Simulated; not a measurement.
# O8Rb4Li2Mn2, RPBE: a self-consistent calculation at fixed positions

Program: an electronic-structure code (development build), plane waves with its own PAW datasets. The cell is a known structure type with other elements put in, at an estimated volume. It was generated, and needn't be a real material.

## Input

Lengths are in Å, energies in eV and positions fractional. Keys for the starting density, mixing and convergence are left out.

```yaml
crystal:
  lattice:
    - [5.84291738, 0.0, 0.0]
    - [2.9214582, -5.81459215, 0.0]
    - [0.0, 0.0, -7.88430988]
  symmetry: { detect: false, time_reversal: true }
  atoms:
    - { symbol: O, position: [0.1191, 0.2896, 0.7183] }
    - { symbol: O, position: [0.8809, 0.7104, 0.2183] }
    - { symbol: O, position: [0.5913, 0.2896, 0.7183] }
    - { symbol: O, position: [0.4087, 0.7104, 0.2183] }
    - { symbol: Rb, position: [0.395, 0.21, 0.0512] }
    - { symbol: Rb, position: [0.605, 0.79, 0.5512] }
    - { symbol: O, position: [0.366, 0.268, 0.4113] }
    - { symbol: O, position: [0.634, 0.732, 0.9113] }
    - { symbol: Li, position: [0.8011, 0.3978, 0.8284] }
    - { symbol: Li, position: [0.1989, 0.6022, 0.3284] }
    - { symbol: O, position: [0.165, 0.67, 0.5764] }
    - { symbol: O, position: [0.835, 0.33, 0.0764] }
    - { symbol: Rb, position: [0.9383, 0.1234, 0.4068] }
    - { symbol: Rb, position: [0.0617, 0.8766, 0.9068] }
    - { symbol: Mn, position: [0.3095, 0.381, 0.6106], spin: 4.5 }
    - { symbol: Mn, position: [0.6905, 0.619, 0.1106], spin: 4.5 }
kpoints:
  mp_grid: { grid: [4, 3, 3], shift: [0.0, 0.5, 0.5] }
magnetization:
  spin_polarized: true
scf:
  occupations: { method: fermi_dirac, width: 0.0414 }
  lower_state_search: standard
hamiltonian:
  pseudopotentials: { kind: paw }
  xc: rpbe
basis:
  ecutwfc: 420
```

## Result

- Free energy: -25876.7965 eV per cell, -1617.2998 eV per atom (its zero depends on the PAW datasets)
- Energy extrapolated to zero smearing: -25876.7965 eV per cell
- Valence electrons: 120
- k-points at the start of the run: 19
- Spin: collinear
- Total spin moment of the cell: about 0.0 μB

Electrons near each atom are the smooth valence density's integral over a sphere (radii in Å: O 0.95, Rb 1.40, Li 1.40, Mn 1.40). The spheres may overlap, only waves up to 11 Å⁻¹ are summed, and the values aren't ionic charges. The spin moments are the program's own, from other spheres that don't overlap.

| Atom | Electrons | Spin moment, μB |
|---|---|---|
| O 1 | 5.69 | 0.06 |
| O 2 | 5.69 | -0.06 |
| O 3 | 5.69 | 0.06 |
| O 4 | 5.69 | -0.06 |
| Rb 5 | 7.49 | 0.00 |
| Rb 6 | 7.49 | 0.00 |
| O 7 | 5.69 | 0.07 |
| O 8 | 5.69 | -0.07 |
| Li 9 | 3.81 | 0.00 |
| Li 10 | 3.81 | 0.00 |
| O 11 | 5.70 | 0.07 |
| O 12 | 5.70 | -0.07 |
| Rb 13 | 7.49 | 0.00 |
| Rb 14 | 7.49 | 0.00 |
| Mn 15 | 17.14 | 1.38 |
| Mn 16 | 17.14 | -1.38 |

Long-wave Fourier components of the smooth valence density, as its integral over the cell times exp(-iG·r), in electrons:

| h k l | d, Å | Re | Im |
|---|---|---|---|
| 0 1 0 | 5.815 | -22.1 | 0.00 |
| 1 0 0 | 5.221 | -9.03 | 0.00 |
| 1 1 0 | 5.221 | -9.03 | 0.00 |
| 0 1 1 | 4.680 | 15.2 | 12.4 |
| 0 1 -1 | 4.680 | -15.2 | 12.4 |
| 1 0 1 | 4.353 | 12.3 | 24.0 |
| 1 0 -1 | 4.353 | -12.3 | 24.0 |
| 1 1 1 | 4.353 | -12.3 | -24.0 |
| 1 1 -1 | 4.353 | 12.3 | -24.0 |
| 0 0 2 | 3.942 | 6.31 | -23.0 |
| 0 1 2 | 3.263 | 4.60 | 22.1 |
| 0 1 -2 | 3.263 | 4.60 | -22.1 |
| 1 -1 0 | 3.230 | 22.9 | 0.00 |
| 1 2 0 | 3.230 | 22.9 | 0.00 |

This state isn't known to be the ground state.
